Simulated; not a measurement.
# Cu2O2, PBE: a self-consistent calculation at fixed positions

Program: an electronic-structure code (development build), plane waves with its own PAW datasets. The cell is a known structure type with other elements put in, at an estimated volume. It was generated, and needn't be a real material.

## Input

Lengths are in Å, energies in eV and positions fractional. Keys for the starting density, mixing and convergence are left out.

```yaml
crystal:
  lattice:
    - [4.2143124, 2.1071562, 2.1071562]
    - [2.1071562, 4.2143124, 2.1071562]
    - [2.1071562, 2.1071562, 4.2143124]
  atoms:
    - { symbol: Cu, position: [0.0, 0.0, 0.0], spin: 1.0 }
    - { symbol: Cu, position: [0.5, 0.5, 0.5], spin: -1.0 }
    - { symbol: O, position: [0.25, 0.25, 0.25] }
    - { symbol: O, position: [0.75, 0.75, 0.75] }
kpoints:
  mp_grid: { grid: [7, 7, 7], shift: [0.0, 0.0, 0.0] }
magnetization:
  spin_polarized: true
scf:
  occupations: { method: fermi_dirac }
hamiltonian:
  pseudopotentials: { kind: paw }
  xc: pbe
basis:
  ecutwfc: 420
```

## Result

- Free energy: -14381.8756 eV per cell, -3595.4689 eV per atom (its zero depends on the PAW datasets)
- Energy extrapolated to zero smearing: -14381.8195 eV per cell
- Valence electrons: 50
- k-points at the start of the run: 44
- Spin: collinear, with every site's spin moment under 0.01 μB

Electrons near each atom are the smooth valence density's integral over a sphere (radii in Å: Cu 1.40, O 0.95). The spheres may overlap, only waves up to 11 Å⁻¹ are summed, and the values aren't ionic charges.

| Atom | Electrons |
|---|---|
| Cu 1 | 18.70 |
| Cu 2 | 18.70 |
| O 3 | 5.62 |
| O 4 | 5.62 |

Long-wave Fourier components of the smooth valence density, as its integral over the cell times exp(-iG·r), in electrons:

| h k l | d, Å | Re | Im |
|---|---|---|---|
| 2 2 2 | 2.433 | 18.5 | 0.00 |
| 0 1 1 | 2.433 | 18.5 | 0.00 |
| 1 0 1 | 2.433 | 18.5 | 0.00 |
| 1 1 0 | 2.433 | 18.5 | 0.00 |
| 1 1 2 | 2.107 | 30.1 | 0.00 |
| 1 2 1 | 2.107 | 30.1 | 0.00 |
| 2 1 1 | 2.107 | 30.1 | 0.00 |
| 3 2 3 | 1.490 | 20.6 | 0.00 |
| 3 3 2 | 1.490 | 20.6 | 0.00 |
| 0 1 -1 | 1.490 | 20.6 | 0.00 |
| 1 0 -1 | 1.490 | 20.6 | 0.00 |
| 1 -1 0 | 1.490 | 20.6 | 0.00 |
| 2 3 3 | 1.490 | 20.6 | 0.00 |
| 3 4 3 | 1.271 | 11.5 | 0.00 |

This state isn't known to be the ground state.
